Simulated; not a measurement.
# WSb2, a composed functional: a self-consistent calculation at fixed positions

Program: an electronic-structure code (development build), plane waves with its own PAW datasets. The cell is a known structure type with other elements put in, at an estimated volume. It was generated, and needn't be a real material.

## Input

Lengths are in Å, energies in eV and positions fractional. Keys for the starting density, mixing and convergence are left out.

```yaml
crystal:
  lattice:
    - [3.56668742, 0.0, 0.0]
    - [-1.78334371, 3.08884372, 0.0]
    - [-1.78334371, 1.02961424, 6.50618502]
  atoms:
    - { symbol: W, position: [0.3333, 0.6667, 0.0] }
    - { symbol: Sb, position: [0.5763, 0.4237, 0.729] }
    - { symbol: Sb, position: [0.7547, 0.2453, 0.264] }
kpoints:
  mp_grid: { grid: [6, 6, 3], shift: [0.5, 0.5, 0.0] }
magnetization:
  spin_polarized: false
scf:
  occupations: { method: fermi_dirac }
  lower_state_search: "off"
hamiltonian:
  pseudopotentials: { kind: paw }
  xc:
    exchange: { pbe: { weight: 1.0, kappa: 0.78, mu: 0.2514 } }
    correlation: { pbe: { weight: 1.0, beta: 0.0889 } }
basis:
  ecutwfc: 420
```

## Result

- Free energy: -23421.9282 eV per cell, -7807.3094 eV per atom (its zero depends on the PAW datasets)
- Energy extrapolated to zero smearing: -23421.8833 eV per cell
- Valence electrons: 44
- k-points at the start of the run: 33
- Spin: not polarised

Electrons near each atom are the smooth valence density's integral over a sphere (radii in Å: W 1.40, Sb 1.40). The spheres may overlap, only waves up to 11 Å⁻¹ are summed, and the values aren't ionic charges.

| Atom | Electrons |
|---|---|
| W 1 | 12.51 |
| Sb 2 | 13.21 |
| Sb 3 | 13.25 |

Long-wave Fourier components of the smooth valence density, as its integral over the cell times exp(-iG·r), in electrons:

| h k l | d, Å | Re | Im |
|---|---|---|---|
| 0 0 1 | 6.506 | 9.16 | -0.06 |
| 0 0 2 | 3.253 | -10.5 | -0.83 |
| 1 0 0 | 3.051 | -11.5 | 6.62 |
| 0 1 0 | 3.051 | -11.5 | -6.62 |
| 1 -1 -1 | 3.051 | -11.5 | -6.62 |
| 1 0 -1 | 2.945 | -7.28 | 0.38 |
| 0 1 1 | 2.945 | -7.28 | -0.38 |
| 1 -1 0 | 2.945 | -7.28 | -0.37 |
| 0 1 -1 | 2.610 | 2.07 | 13.5 |
| 1 0 1 | 2.610 | 2.07 | -13.5 |
| 1 -1 -2 | 2.610 | 2.06 | 13.5 |
| 0 1 2 | 2.422 | 3.70 | 16.8 |
| 1 0 -2 | 2.422 | 3.70 | -16.8 |
| 1 -1 1 | 2.422 | 3.70 | 16.8 |

This state isn't known to be the ground state.
